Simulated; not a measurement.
# Ti5Se8Tl, revPBE: a self-consistent calculation at fixed positions

Program: an electronic-structure code (development build), plane waves with its own PAW datasets. The cell is a slab in vacuum. It was generated, and needn't be a real material.

## Input

Lengths are in Å, energies in eV and positions fractional. Keys for the starting density, mixing and convergence are left out.

```yaml
crystal:
  lattice:
    - [3.560492, 0.0, 0.0]
    - [-1.774241, 9.311936, 0.0]
    - [0.0, 0.0, 24.26764669]
  atoms:
    - { symbol: Ti, position: [0.18729, 0.37316, 0.41890612] }
    - { symbol: Ti, position: [0.870508, 0.751605, 0.41281269] }
    - { symbol: Ti, position: [0.877073, 0.733079, 0.54443468] }
    - { symbol: Ti, position: [0.310972, 0.634285, 0.64973942] }
    - { symbol: Se, position: [0.752516, 0.505202, 0.59830111] }
    - { symbol: Se, position: [0.432787, 0.857257, 0.59556653] }
    - { symbol: Se, position: [0.960768, 0.958164, 0.47914187] }
    - { symbol: Se, position: [0.081115, 0.169892, 0.35065959] }
    - { symbol: Ti, position: [0.532782, 0.069394, 0.41821724] }
    - { symbol: Se, position: [0.295669, 0.614138, 0.47353652] }
    - { symbol: Se, position: [0.753674, 0.503179, 0.35623352] }
    - { symbol: Se, position: [0.636992, 0.279878, 0.48320096] }
    - { symbol: Se, position: [0.430127, 0.845731, 0.35026058] }
    - { symbol: Tl, position: [0.083332, 0.178187, 0.59464453] }
kpoints:
  mp_grid: { grid: [5, 2, 1], shift: [0.5, 0.0, 0.0] }
magnetization:
  spin_polarized: false
scf:
  occupations: { method: fermi_dirac, width: 0.0551 }
  lower_state_search: "off"
hamiltonian:
  pseudopotentials: { kind: paw }
  xc: revpbe
efield:
  axis: 3
  dipole_correction: true
  amplitude: -0.145
basis:
  ecutwfc: 420
```

## Result

- Free energy: -67768.0793 eV per cell, -4840.5771 eV per atom (its zero depends on the PAW datasets)
- Energy extrapolated to zero smearing: -67767.9949 eV per cell
- Valence electrons: 201
- k-points at the start of the run: 6
- Spin: not polarised

Electrons near each atom are the smooth valence density's integral over a sphere (radii in Å: Ti 1.40, Se 1.40, Tl 1.40). The spheres may overlap, only waves up to 11 Å⁻¹ are summed, and the values aren't ionic charges.

| Atom | Electrons |
|---|---|
| Ti 1 | 10.97 |
| Ti 2 | 10.98 |
| Ti 3 | 11.05 |
| Ti 4 | 10.85 |
| Se 5 | 15.18 |
| Se 6 | 15.23 |
| Se 7 | 15.24 |
| Se 8 | 15.04 |
| Ti 9 | 11.00 |
| Se 10 | 15.19 |
| Se 11 | 14.98 |
| Se 12 | 15.16 |
| Se 13 | 15.08 |
| Tl 14 | 11.13 |

Long-wave Fourier components of the smooth valence density, as the integral over the cell of the density times exp(-iG·r), in electrons:

| h k l | d, Å | Re | Im |
|---|---|---|---|
| 0 0 1 | 24.268 | -162 | -24.1 |
| 0 0 2 | 12.134 | 70.8 | 29.3 |
| 0 1 0 | 9.312 | -5.63 | 18.2 |
| 0 1 1 | 8.694 | -7.71 | -22.7 |
| 0 1 -1 | 8.694 | 14.3 | -5.31 |
| 0 0 3 | 8.089 | 14.0 | -14.1 |
| 0 1 2 | 7.387 | 17.4 | 14.6 |
| 0 1 -2 | 7.387 | -13.4 | -5.62 |
| 0 1 3 | 6.107 | -18.4 | -0.26 |
| 0 1 -3 | 6.107 | 5.91 | 7.39 |
| 0 0 4 | 6.067 | -48.6 | -3.98 |
| 0 1 4 | 5.083 | 12.3 | -9.94 |
| 0 1 -4 | 5.083 | 0.76 | -1.78 |
| 0 0 5 | 4.854 | 31.6 | 5.09 |

This state isn't known to be the ground state.
